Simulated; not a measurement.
# Au3Y3In3, a composed functional: a self-consistent calculation at fixed positions

Program: an electronic-structure code (development build), plane waves with its own PAW datasets. The cell is a slab in vacuum. It was generated, and needn't be a real material.

## Input

Lengths are in Å, energies in eV and positions fractional. Keys for the starting density, mixing and convergence are left out.

```yaml
crystal:
  lattice:
    - [7.412002, 0.0, 0.0]
    - [-0.144239, 3.944627, 0.0]
    - [0.0, 0.0, 14.841507]
  atoms:
    - { symbol: Au, position: [0.840912, 0.144988, 0.465467] }
    - { symbol: Au, position: [0.77831, 0.029708, 0.112238] }
    - { symbol: "Y", position: [0.498101, 0.525789, 0.103084] }
    - { symbol: "Y", position: [0.006969, 0.533616, 0.013682] }
    - { symbol: "Y", position: [0.894284, 0.617699, 0.297395] }
    - { symbol: Au, position: [0.271821, 0.517175, 0.299102] }
    - { symbol: In, position: [0.181975, 0.992695, 0.394945] }
    - { symbol: In, position: [0.165189, 0.071088, 0.158692] }
    - { symbol: In, position: [0.557233, 0.980318, 0.324563] }
kpoints:
  mp_grid: { grid: [3, 5, 1], shift: [0.0, 0.0, 0.0] }
magnetization:
  spin_polarized: false
scf:
  occupations: { method: fermi_dirac }
  lower_state_search: "off"
hamiltonian:
  pseudopotentials: { kind: paw }
  xc: { exchange: { slater: 0.44, rpbe: 0.56 }, correlation: lyp }
basis:
  ecutwfc: 420
```

## Result

- Free energy: -66828.4662 eV per cell, -7425.3851 eV per atom (its zero depends on the PAW datasets)
- Energy extrapolated to zero smearing: -66828.3735 eV per cell
- Valence electrons: 129
- k-points at the start of the run: 8
- Spin: not polarised

Electrons near each atom are the smooth valence density's integral over a sphere (radii in Å: Au 1.40, Y 1.40, In 1.40). The spheres may overlap, only waves up to 11 Å⁻¹ are summed, and the values aren't ionic charges.

| Atom | Electrons |
|---|---|
| Au 1 | 17.70 |
| Au 2 | 17.90 |
| Y 3 | 8.79 |
| Y 4 | 8.78 |
| Y 5 | 8.85 |
| Au 6 | 18.10 |
| In 7 | 11.70 |
| In 8 | 11.58 |
| In 9 | 11.48 |

Long-wave Fourier components of the smooth valence density, as its integral over the cell times exp(-iG·r), in electrons:

| h k l | d, Å | Re | Im |
|---|---|---|---|
| 0 0 1 | 14.841 | -2.70 | -80.9 |
| 0 0 2 | 7.421 | -0.42 | 4.63 |
| 1 0 0 | 7.407 | 17.3 | 3.35 |
| 1 0 1 | 6.628 | -10.0 | 0.67 |
| 1 0 -1 | 6.628 | 5.74 | 5.05 |
| 1 0 2 | 5.242 | 29.5 | 23.3 |
| 1 0 -2 | 5.242 | 1.26 | 21.6 |
| 0 0 3 | 4.947 | 6.88 | -27.6 |
| 1 0 3 | 4.114 | 8.45 | -23.5 |
| 1 0 -3 | 4.114 | -23.2 | -11.6 |
| 0 1 0 | 3.945 | 17.3 | -7.74 |
| 0 1 1 | 3.812 | -9.87 | -2.53 |
| 0 1 -1 | 3.812 | -10.6 | 14.9 |
| 0 0 4 | 3.710 | -13.1 | -16.1 |

This state isn't known to be the ground state.
